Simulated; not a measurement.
# Sb2Cd2Br2S4, r2SCANh: a self-consistent calculation at fixed positions

Program: an electronic-structure code (development build), plane waves with its own PAW datasets. The cell is strained, with displaced atoms. It was generated, and needn't be a real material.

## Input

Lengths are in Å, energies in eV and positions fractional. Keys for the starting density, mixing and convergence are left out.

```yaml
crystal:
  lattice:
    - [0.003951, 3.961182, 0.001591]
    - [6.615356, -1.974089, -0.062451]
    - [0.283503, -0.003722, -9.728473]
  atoms:
    - { symbol: Sb, position: [0.256014, 0.567466, 0.311061] }
    - { symbol: Sb, position: [0.738187, 0.440815, 0.688383] }
    - { symbol: Cd, position: [0.976772, 0.989697, 0.995332] }
    - { symbol: Cd, position: [0.004828, 0.987338, 0.514156] }
    - { symbol: Br, position: [0.359617, 0.73258, 0.925788] }
    - { symbol: Br, position: [0.628835, 0.277206, 0.076432] }
    - { symbol: S, position: [0.384818, 0.706048, 0.543726] }
    - { symbol: S, position: [0.621211, 0.268074, 0.446244] }
    - { symbol: S, position: [0.90301, 0.834926, 0.257894] }
    - { symbol: S, position: [0.097363, 0.159967, 0.744406] }
kpoints:
  mp_grid: { grid: [4, 2, 1], shift: [0, 0, 0] }
magnetization:
  spin_polarized: false
scf:
  occupations: { method: fermi_dirac }
hamiltonian:
  pseudopotentials: { kind: paw }
  xc: r2scanh
basis:
  ecutwfc: 500
```

## Result

The hybrid ran on the mesh above. Its free energy and density were then corrected to a 5×3×2 mesh, by adding the change that an r2SCAN run showed between the two meshes.

- Free energy: -38748.3223 eV per cell, -3874.8322 eV per atom (its zero depends on the PAW datasets)
- Valence electrons: 108
- k-points at the start of the run: 6
- Spin: not polarised

Electrons near each atom are the smooth valence density's integral over a sphere (radii in Å: Sb 1.40, Cd 1.40, Br 1.40, S 1.32). The spheres may overlap, only waves up to 11 Å⁻¹ are summed, and the values aren't ionic charges.

| Atom | Electrons |
|---|---|
| Sb 1 | 12.82 |
| Sb 2 | 12.74 |
| Cd 3 | 18.57 |
| Cd 4 | 18.62 |
| Br 5 | 6.12 |
| Br 6 | 6.08 |
| S 7 | 5.34 |
| S 8 | 5.24 |
| S 9 | 5.26 |
| S 10 | 5.28 |

Long-wave Fourier components of the smooth valence density, as the integral over the cell of the density times exp(-iG·r), in electrons:

| h k l | d, Å | Re | Im |
|---|---|---|---|
| 0 0 1 | 9.725 | -9.95 | 1.78 |
| 0 1 0 | 6.613 | 13.9 | 3.11 |
| 0 1 1 | 5.569 | 17.7 | 1.60 |
| 0 1 -1 | 5.373 | -0.24 | -2.34 |
| 0 0 2 | 4.863 | 20.9 | -1.55 |
| 0 1 2 | 3.991 | 30.2 | 0.94 |
| 0 1 -2 | 3.848 | 47.0 | 3.11 |
| 1 0 0 | 3.797 | 24.4 | 1.63 |
| 1 -1 0 | 3.792 | 21.1 | -0.84 |
| 1 0 1 | 3.549 | -10.2 | 3.97 |
| 1 -1 -1 | 3.548 | -9.16 | -0.35 |
| 1 0 -1 | 3.525 | 10.8 | 0.68 |
| 1 -1 1 | 3.519 | 11.6 | 4.94 |
| 0 2 0 | 3.306 | 26.4 | 2.82 |

This state isn't known to be the ground state.
